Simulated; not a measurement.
# Zn8Th2, a composed functional: a self-consistent calculation at fixed positions

Program: an electronic-structure code (development build), plane waves with its own PAW datasets. The cell is strained, with displaced atoms. It was generated, and needn't be a real material.

## Input

Lengths are in Å, energies in eV and positions fractional. Keys for the starting density, mixing and convergence are left out.

```yaml
crystal:
  lattice:
    - [-2.309808, 6.382556, 5.263529]
    - [4.448341, -0.125018, 0.083471]
    - [2.059772, 2.09139, -5.321552]
  atoms:
    - { symbol: Zn, position: [0.177643, 0.356651, 0.430148] }
    - { symbol: Zn, position: [0.693155, 0.417628, 0.897287] }
    - { symbol: Zn, position: [0.304907, 0.61642, 0.077091] }
    - { symbol: Zn, position: [0.802429, 0.59877, 0.551386] }
    - { symbol: Zn, position: [0.358925, 0.274641, 0.84773] }
    - { symbol: Zn, position: [0.881722, 0.238017, 0.370493] }
    - { symbol: Zn, position: [0.118617, 0.705869, 0.627611] }
    - { symbol: Zn, position: [0.622673, 0.730813, 0.151465] }
    - { symbol: Th, position: [0.974599, 0.970288, 0.021268] }
    - { symbol: Th, position: [0.52947, 0.027221, 0.482371] }
kpoints:
  mp_grid: { grid: [3, 4, 4], shift: [0.0, 0.5, 0.5] }
magnetization:
  spin_polarized: false
scf:
  occupations: { method: fermi_dirac }
  lower_state_search: "off"
hamiltonian:
  pseudopotentials: { kind: paw }
  xc: { exchange: r2scan, correlation: pbe }
basis:
  ecutwfc: 500
```

## Result

- Free energy: -53086.9557 eV per cell, -5308.6956 eV per atom (its zero depends on the PAW datasets)
- Energy extrapolated to zero smearing: -53086.8663 eV per cell
- Valence electrons: 120
- k-points at the start of the run: 24
- Spin: not polarised

Electrons near each atom are the smooth valence density's integral over a sphere (radii in Å: Zn 1.40, Th 1.40). The spheres may overlap, only waves up to 11 Å⁻¹ are summed, and the values aren't ionic charges.

| Atom | Electrons |
|---|---|
| Zn 1 | 11.47 |
| Zn 2 | 11.42 |
| Zn 3 | 11.37 |
| Zn 4 | 11.58 |
| Zn 5 | 11.23 |
| Zn 6 | 11.41 |
| Zn 7 | 11.29 |
| Zn 8 | 11.39 |
| Th 9 | 8.37 |
| Th 10 | 8.41 |

Long-wave Fourier components of the smooth valence density, as the integral over the cell of the density times exp(-iG·r), in electrons:

| h k l | d, Å | Re | Im |
|---|---|---|---|
| 1 0 0 | 7.837 | 2.26 | 3.02 |
| 0 0 1 | 5.484 | -4.23 | -1.78 |
| 1 0 -1 | 5.346 | -22.4 | -1.37 |
| 0 1 0 | 4.156 | -22.4 | -0.50 |
| 1 -1 -1 | 4.048 | -14.7 | 1.11 |
| 1 -1 0 | 3.987 | 3.40 | 2.56 |
| 1 0 1 | 3.951 | -13.3 | -3.02 |
| 2 0 0 | 3.919 | -17.4 | -2.38 |
| 2 0 -1 | 3.799 | -1.64 | 9.35 |
| 0 1 1 | 3.764 | 2.40 | -0.05 |
| 2 -1 -1 | 3.449 | -1.72 | 0.51 |
| 1 1 0 | 3.421 | -2.12 | -0.20 |
| 2 -1 0 | 3.155 | 8.53 | 2.39 |
| 0 1 -1 | 2.992 | -2.81 | 9.23 |

This state isn't known to be the ground state.
